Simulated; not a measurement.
# Cu2FeSiS4, a composed functional: a self-consistent calculation at fixed positions

Program: an electronic-structure code (development build), plane waves with its own PAW datasets. The cell is a known structure type with other elements put in, at an estimated volume. It was generated, and needn't be a real material.

## Input

Lengths are in Å, energies in eV and positions fractional. Keys for the starting density, mixing and convergence are left out.

```yaml
crystal:
  lattice:
    - [0.0, 5.2784302, 0.0]
    - [5.2784302, 0.0, 0.0]
    - [2.6392151, 2.6392151, -5.19464595]
  atoms:
    - { symbol: Cu, position: [0.75, 0.25, 0.5] }
    - { symbol: Cu, position: [0.25, 0.75, 0.5] }
    - { symbol: Fe, position: [0.0, 0.0, 0.0] }
    - { symbol: Si, position: [0.5, 0.5, 0.0] }
    - { symbol: S, position: [0.62593, 0.62593, 0.25976] }
    - { symbol: S, position: [0.37407, 0.88569, 0.74024] }
    - { symbol: S, position: [0.11431, 0.11431, 0.25976] }
    - { symbol: S, position: [0.88569, 0.37407, 0.74024] }
kpoints:
  mp_grid: { grid: [4, 4, 4], shift: [0.0, 0.0, 0.0] }
magnetization:
  spin_polarized: false
scf:
  occupations: { method: fermi_dirac }
  lower_state_search: "off"
hamiltonian:
  pseudopotentials: { kind: paw }
  xc: { exchange: { rpbe: 0.26, rpw86: 0.74 }, correlation: pbe }
basis:
  ecutwfc: 420
```

## Result

- Free energy: -22096.9211 eV per cell, -2762.1151 eV per atom (its zero depends on the PAW datasets)
- Energy extrapolated to zero smearing: -22096.7931 eV per cell
- Valence electrons: 82
- k-points at the start of the run: 13
- Spin: not polarised

Electrons near each atom are the smooth valence density's integral over a sphere (radii in Å: Cu 1.40, Fe 1.40, Si 1.40, S 1.32). The spheres may overlap, only waves up to 11 Å⁻¹ are summed, and the values aren't ionic charges.

| Atom | Electrons |
|---|---|
| Cu 1 | 18.95 |
| Cu 2 | 18.95 |
| Fe 3 | 15.90 |
| Si 4 | 3.36 |
| S 5 | 5.51 |
| S 6 | 5.51 |
| S 7 | 5.51 |
| S 8 | 5.51 |

Long-wave Fourier components of the smooth valence density, as the integral over the cell of the density times exp(-iG·r), in electrons:

| h k l | d, Å | Re | Im |
|---|---|---|---|
| 0 0 1 | 5.195 | -18.9 | 0.00 |
| 0 1 0 | 4.706 | 11.9 | 0.00 |
| 0 1 1 | 4.706 | 11.9 | 0.00 |
| 1 0 0 | 4.706 | 11.9 | 0.00 |
| 1 0 1 | 4.706 | 11.9 | 0.00 |
| 1 1 1 | 3.732 | -17.4 | 0.00 |
| 1 -1 0 | 3.732 | -17.4 | 0.00 |
| 1 1 0 | 3.031 | 41.7 | -10.6 |
| 1 1 2 | 3.031 | 41.7 | 10.6 |
| 1 -1 1 | 3.031 | 41.7 | -10.6 |
| 1 -1 -1 | 3.031 | 41.7 | 10.6 |
| 0 1 2 | 2.896 | 10.1 | 0.00 |
| 0 1 -1 | 2.896 | 10.1 | 0.00 |
| 1 0 2 | 2.896 | 10.1 | 0.00 |

This state isn't known to be the ground state. Spin polarisation was switched off, and a magnetic state may lie much lower.
